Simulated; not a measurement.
# Rb4F4, PBE: a self-consistent calculation at fixed positions

Program: an electronic-structure code (development build), plane waves with its own PAW datasets. The cell is strained, with displaced atoms. It was generated, and needn't be a real material.

## Input

Lengths are in Å, energies in eV and positions fractional. Keys for the starting density, mixing and convergence are left out.

```yaml
crystal:
  lattice:
    - [-2.843199, 5.740243, 2.854689]
    - [2.874603, -2.862406, 5.72535]
    - [2.839167, 2.859879, 0.016454]
  atoms:
    - { symbol: Rb, position: [0.016684, 0.998657, 0.986713] }
    - { symbol: Rb, position: [0.985764, 0.49542, 0.505267] }
    - { symbol: Rb, position: [0.512319, 0.758339, 0.701304] }
    - { symbol: Rb, position: [0.501804, 0.254487, 0.284624] }
    - { symbol: F, position: [0.221167, 0.335365, 0.912402] }
    - { symbol: F, position: [0.231955, 0.882413, 0.388658] }
    - { symbol: F, position: [0.769619, 0.144241, 0.604611] }
    - { symbol: F, position: [0.728677, 0.602581, 0.176103] }
kpoints:
  mp_grid: { grid: [3, 3, 5], shift: [0.0, 0.0, 0.0] }
magnetization:
  spin_polarized: false
scf:
  occupations: { method: tetrahedron }
  lower_state_search: "off"
hamiltonian:
  pseudopotentials: { kind: paw }
  xc: pbe
basis:
  ecutwfc: 420
```

## Result

- Free energy: -16312.6238 eV per cell, -2039.0780 eV per atom (its zero depends on the PAW datasets)
- Valence electrons: 64
- k-points at the start of the run: 23
- Spin: not polarised

Electrons near each atom are the smooth valence density's integral over a sphere (radii in Å: Rb 1.40, F 0.96). The spheres may overlap, only waves up to 11 Å⁻¹ are summed, and the values aren't ionic charges.

| Atom | Electrons |
|---|---|
| Rb 1 | 7.51 |
| Rb 2 | 7.49 |
| Rb 3 | 7.47 |
| Rb 4 | 7.49 |
| F 5 | 6.68 |
| F 6 | 6.68 |
| F 7 | 6.68 |
| F 8 | 6.69 |

Long-wave Fourier components of the smooth valence density, as the integral over the cell of the density times exp(-iG·r), in electrons:

| h k l | d, Å | Re | Im |
|---|---|---|---|
| 0 1 0 | 6.907 | 0.53 | -2.78 |
| 1 0 0 | 6.592 | 1.97 | 0.57 |
| 1 -1 0 | 5.254 | 1.36 | -2.24 |
| 1 1 0 | 4.396 | 0.69 | -5.54 |
| 1 0 1 | 3.865 | 2.88 | -1.68 |
| 0 0 1 | 3.842 | -4.42 | -2.03 |
| 0 2 0 | 3.453 | -2.04 | 0.82 |
| 1 -1 1 | 3.443 | 0.47 | -0.32 |
| 0 1 1 | 3.440 | 0.62 | 0.35 |
| 1 -2 0 | 3.308 | -4.21 | 0.72 |
| 1 1 1 | 3.307 | -4.76 | -0.11 |
| 2 0 0 | 3.296 | -4.02 | -4.47 |
| 0 1 -1 | 3.281 | -3.67 | -4.92 |
| 2 -1 0 | 3.202 | -2.08 | -1.36 |

This state isn't known to be the ground state.
